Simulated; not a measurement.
# NBa2H, HSE06: a self-consistent calculation at fixed positions

Program: an electronic-structure code (development build), plane waves with its own PAW datasets. The cell is strained, with displaced atoms. It was generated, and needn't be a real material.

## Input

Lengths are in Å, energies in eV and positions fractional. Keys for the starting density, mixing and convergence are left out.

```yaml
crystal:
  lattice:
    - [3.98232, -0.022215, 0.005378]
    - [-2.010399, 3.460616, -0.02417]
    - [0.021951, -2.341755, 6.80021]
  atoms:
    - { symbol: "N", position: [0.491187, 0.013184, 0.490058] }
    - { symbol: Ba, position: [0.230614, 0.502956, 0.726327] }
    - { symbol: Ba, position: [0.747894, 0.513178, 0.259546] }
    - { symbol: H, position: [0.987587, 0.997653, 0.007999] }
kpoints:
  mp_grid: { grid: [3, 3, 2], shift: [0, 0, 0] }
magnetization:
  spin_polarized: false
scf:
  occupations: { method: fermi_dirac }
hamiltonian:
  pseudopotentials: { kind: paw }
  xc: hse06
basis:
  ecutwfc: 420
```

## Result

The hybrid ran on the mesh above. Its free energy and density were then corrected to a 5×6×3 mesh, by adding the change that a PBE run showed between the two meshes.

- Free energy: -12310.3356 eV per cell, -3077.5839 eV per atom (its zero depends on the PAW datasets)
- Valence electrons: 26
- k-points at the start of the run: 10
- Spin: not polarised

Electrons near each atom are the smooth valence density's integral over a sphere (radii in Å: N 1.02, Ba 1.40, H 0.66). The spheres may overlap, only waves up to 11 Å⁻¹ are summed, and the values aren't ionic charges.

| Atom | Electrons |
|---|---|
| N 1 | 4.65 |
| Ba 2 | 7.40 |
| Ba 3 | 7.41 |
| H 4 | 0.63 |

Long-wave Fourier components of the smooth valence density, as its integral over the cell times exp(-iG·r), in electrons:

| h k l | d, Å | Re | Im |
|---|---|---|---|
| 0 0 1 | 6.785 | -5.63 | -0.45 |
| 1 -1 0 | 3.412 | -3.23 | -0.53 |
| 0 1 -1 | 3.408 | -2.42 | 0.58 |
| 0 0 2 | 3.393 | -3.42 | -0.34 |
| 1 0 0 | 3.382 | -2.61 | -0.11 |
| 1 -1 1 | 3.289 | -3.22 | -0.51 |
| 1 0 -1 | 3.256 | -3.22 | -0.10 |
| 0 1 0 | 3.254 | -3.22 | 0.10 |
| 0 1 -2 | 2.872 | 10.4 | -1.49 |
| 1 -1 -1 | 2.853 | 10.5 | 0.82 |
| 1 0 1 | 2.840 | 10.3 | 1.11 |
| 1 -1 2 | 2.650 | -1.14 | -0.58 |
| 1 0 -2 | 2.629 | -1.61 | 0.31 |
| 0 1 1 | 2.616 | -1.70 | 0.04 |

This state isn't known to be the ground state.
